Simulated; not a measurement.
# Cs2KF6As, PBE: a self-consistent calculation at fixed positions

Program: an electronic-structure code (development build), plane waves with its own PAW datasets. The cell is a known structure type with other elements put in, at an estimated volume. It was generated, and needn't be a real material.

## Input

Lengths are in Å, energies in eV and positions fractional. Keys for the starting density, mixing and convergence are left out.

```yaml
crystal:
  lattice:
    - [0.0, 4.523838, 4.523838]
    - [4.523838, 0.0, 4.523838]
    - [4.523838, 4.523838, 0.0]
  atoms:
    - { symbol: Cs, position: [0.25, 0.25, 0.25] }
    - { symbol: Cs, position: [0.75, 0.75, 0.75] }
    - { symbol: K, position: [0.5, 0.5, 0.5] }
    - { symbol: F, position: [0.78, 0.22, 0.22] }
    - { symbol: F, position: [0.22, 0.78, 0.22] }
    - { symbol: F, position: [0.22, 0.78, 0.78] }
    - { symbol: F, position: [0.78, 0.22, 0.78] }
    - { symbol: F, position: [0.22, 0.22, 0.78] }
    - { symbol: F, position: [0.78, 0.78, 0.22] }
    - { symbol: As, position: [0.0, 0.0, 0.0] }
kpoints:
  mp_grid: { grid: [4, 4, 4], shift: [0.0, 0.0, 0.0] }
magnetization:
  spin_polarized: false
scf:
  occupations: { method: fermi_dirac, width: 0.149 }
  lower_state_search: "off"
hamiltonian:
  pseudopotentials: { kind: paw }
  xc: pbe
basis:
  ecutwfc: 420
```

## Result

- Free energy: -22593.8853 eV per cell, -2259.3885 eV per atom (its zero depends on the PAW datasets)
- Energy extrapolated to zero smearing: -22593.8853 eV per cell
- Valence electrons: 84
- k-points at the start of the run: 8
- Spin: not polarised

Electrons near each atom are the smooth valence density's integral over a sphere (radii in Å: Cs 1.40, K 1.40, F 0.96, As 1.40). The spheres may overlap, only waves up to 11 Å⁻¹ are summed, and the values aren't ionic charges.

| Atom | Electrons |
|---|---|
| Cs 1 | 6.70 |
| Cs 2 | 6.70 |
| K 3 | 7.94 |
| F 4 | 6.71 |
| F 5 | 6.71 |
| F 6 | 6.71 |
| F 7 | 6.71 |
| F 8 | 6.71 |
| F 9 | 6.71 |
| As 10 | 14.43 |

Long-wave Fourier components of the smooth valence density, as its integral over the cell times exp(-iG·r), in electrons:

| h k l | d, Å | Re | Im |
|---|---|---|---|
| 0 0 1 | 5.224 | 12.8 | 0.00 |
| 0 1 0 | 5.224 | 12.8 | 0.00 |
| 1 0 0 | 5.224 | 12.8 | 0.00 |
| 1 1 1 | 5.224 | 12.8 | 0.00 |
| 0 1 1 | 4.524 | 21.7 | 0.00 |
| 1 0 1 | 4.524 | 21.7 | 0.00 |
| 1 1 0 | 4.524 | 21.7 | 0.00 |
| 0 1 -1 | 3.199 | 12.5 | 0.00 |
| 1 0 -1 | 3.199 | 12.5 | 0.00 |
| 1 1 2 | 3.199 | 12.5 | 0.00 |
| 1 2 1 | 3.199 | 12.5 | 0.00 |
| 1 -1 0 | 3.199 | 12.5 | 0.00 |
| 2 1 1 | 3.199 | 12.5 | 0.00 |
| 0 1 2 | 2.728 | 2.95 | 0.00 |

This state isn't known to be the ground state.
